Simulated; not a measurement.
# TmSi2Ru2, PBE: a self-consistent calculation at fixed positions

Program: an electronic-structure code (development build), plane waves with its own PAW datasets. The cell is a known structure type with other elements put in, then strained and with its atoms displaced. It was generated, and needn't be a real material.

## Input

Lengths are in Å, energies in eV and positions fractional. Keys for the starting density, mixing and convergence are left out.

```yaml
crystal:
  lattice:
    - [0.029814, 4.299537, -0.056821]
    - [4.25178, 0.029814, -0.048248]
    - [2.195727, 2.229365, -4.821549]
  atoms:
    - { symbol: Tm, position: [0.004222, 0.015478, 0.004918] }
    - { symbol: Si, position: [0.386204, 0.367258, 0.231206] }
    - { symbol: Si, position: [0.634883, 0.626589, 0.746033] }
    - { symbol: Ru, position: [0.743924, 0.25777, 0.49988] }
    - { symbol: Ru, position: [0.251746, 0.790461, 0.481932] }
kpoints:
  mp_grid: { grid: [5, 5, 4], shift: [0.5, 0.0, 0.5] }
magnetization:
  spin_polarized: false
scf:
  occupations: { method: cold, width: 0.1181 }
  lower_state_search: "off"
hamiltonian:
  pseudopotentials: { kind: paw }
  xc: pbe
basis:
  ecutwfc: 420
```

## Result

- Free energy: -25943.3564 eV per cell, -5188.6713 eV per atom (its zero depends on the PAW datasets)
- Energy extrapolated to zero smearing: -25943.3801 eV per cell
- Valence electrons: 63
- k-points at the start of the run: 50
- Spin: not polarised

Electrons near each atom are the smooth valence density's integral over a sphere (radii in Å: Tm 1.40, Si 1.40, Ru 1.40). The spheres may overlap, only waves up to 11 Å⁻¹ are summed, and the values aren't ionic charges.

| Atom | Electrons |
|---|---|
| Tm 1 | 20.84 |
| Si 2 | 3.89 |
| Si 3 | 3.82 |
| Ru 4 | 15.27 |
| Ru 5 | 15.32 |

Long-wave Fourier components of the smooth valence density, as the integral over the cell of the density times exp(-iG·r), in electrons:

| h k l | d, Å | Re | Im |
|---|---|---|---|
| 0 0 1 | 4.767 | -6.44 | -2.07 |
| 1 0 1 | 3.958 | 14.4 | -1.10 |
| 0 1 1 | 3.915 | 13.8 | -2.47 |
| 1 0 0 | 3.880 | 14.6 | -0.31 |
| 0 1 0 | 3.850 | 17.6 | -2.15 |
| 1 1 1 | 3.043 | -1.53 | -0.79 |
| 1 -1 0 | 3.002 | -1.13 | -2.30 |
| 1 1 2 | 2.607 | 31.0 | -3.05 |
| 1 0 2 | 2.588 | 16.6 | -1.02 |
| 0 1 2 | 2.573 | 14.7 | -2.12 |
| 1 -1 1 | 2.543 | 29.8 | 4.15 |
| 1 -1 -1 | 2.537 | 30.3 | 3.19 |
| 1 1 0 | 2.525 | 29.7 | -3.96 |
| 1 0 -1 | 2.523 | 16.2 | -0.10 |

This state isn't known to be the ground state. Spin polarisation was switched off, and a magnetic state may lie much lower.
